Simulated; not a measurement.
# Ba2Zn2F8, PBEsol: a self-consistent calculation at fixed positions

Program: an electronic-structure code (development build), plane waves with its own PAW datasets. The cell matches entry 2104458 of the Crystallography Open Database, at 0.979 times its volume per atom.

## Input

Lengths are in Å, energies in eV and positions fractional. Keys for the starting density, mixing and convergence are left out.

```yaml
crystal:
  lattice:
    - [4.161074, 0.0, 0.0]
    - [2.080537, -7.212187, 0.0]
    - [0.0, 0.0, -5.795549]
  atoms:
    - { symbol: Ba, position: [0.85239, 0.29522, 0.5391] }
    - { symbol: Ba, position: [0.14761, 0.70478, 0.0391] }
    - { symbol: Zn, position: [0.41293, 0.17414, 0.0] }
    - { symbol: Zn, position: [0.58707, 0.82586, 0.5] }
    - { symbol: F, position: [0.3015, 0.397, 0.7991] }
    - { symbol: F, position: [0.6985, 0.603, 0.2991] }
    - { symbol: F, position: [0.3331, 0.3338, 0.2699] }
    - { symbol: F, position: [0.6669, 0.6662, 0.7699] }
    - { symbol: F, position: [0.4712, 0.0576, 0.6745] }
    - { symbol: F, position: [0.5288, 0.9424, 0.1745] }
    - { symbol: F, position: [0.9228, 0.1544, 0.9868] }
    - { symbol: F, position: [0.0772, 0.8456, 0.4868] }
kpoints:
  mp_grid: { grid: [5, 3, 3], shift: [0.0, 0.0, 0.0] }
magnetization:
  spin_polarized: false
scf:
  occupations: { method: fermi_dirac }
  lower_state_search: "off"
hamiltonian:
  pseudopotentials: { kind: paw }
  xc: pbesol
basis:
  ecutwfc: 420
```

## Result

- Free energy: -24705.5280 eV per cell, -2058.7940 eV per atom (its zero depends on the PAW datasets)
- Energy extrapolated to zero smearing: -24705.5280 eV per cell
- Valence electrons: 100
- k-points at the start of the run: 16
- Spin: not polarised

Electrons near each atom are the smooth valence density's integral over a sphere (radii in Å: Ba 1.40, Zn 1.40, F 0.96). The spheres may overlap, only waves up to 11 Å⁻¹ are summed, and the values aren't ionic charges.

| Atom | Electrons |
|---|---|
| Ba 1 | 7.35 |
| Ba 2 | 7.35 |
| Zn 3 | 11.78 |
| Zn 4 | 11.78 |
| F 5 | 6.72 |
| F 6 | 6.72 |
| F 7 | 6.72 |
| F 8 | 6.72 |
| F 9 | 6.72 |
| F 10 | 6.72 |
| F 11 | 6.70 |
| F 12 | 6.70 |

Long-wave Fourier components of the smooth valence density, as its integral over the cell times exp(-iG·r), in electrons:

| h k l | d, Å | Re | Im |
|---|---|---|---|
| 0 1 0 | 7.212 | 8.30 | 0.00 |
| 0 1 1 | 4.518 | 4.05 | -15.9 |
| 0 1 -1 | 4.518 | -4.05 | -15.9 |
| 1 0 0 | 3.998 | -21.2 | 0.00 |
| 1 1 0 | 3.998 | -21.2 | 0.00 |
| 0 2 0 | 3.606 | -16.4 | 0.00 |
| 1 0 1 | 3.291 | 0.32 | -11.1 |
| 1 0 -1 | 3.291 | -0.32 | -11.1 |
| 1 1 1 | 3.291 | -0.32 | 11.1 |
| 1 1 -1 | 3.291 | 0.32 | 11.1 |
| 1 2 0 | 3.146 | 6.47 | 0.00 |
| 1 -1 0 | 3.146 | 6.47 | 0.00 |
| 0 2 1 | 3.062 | 5.91 | -22.5 |
| 0 2 -1 | 3.062 | -5.91 | -22.5 |

This state isn't known to be the ground state.
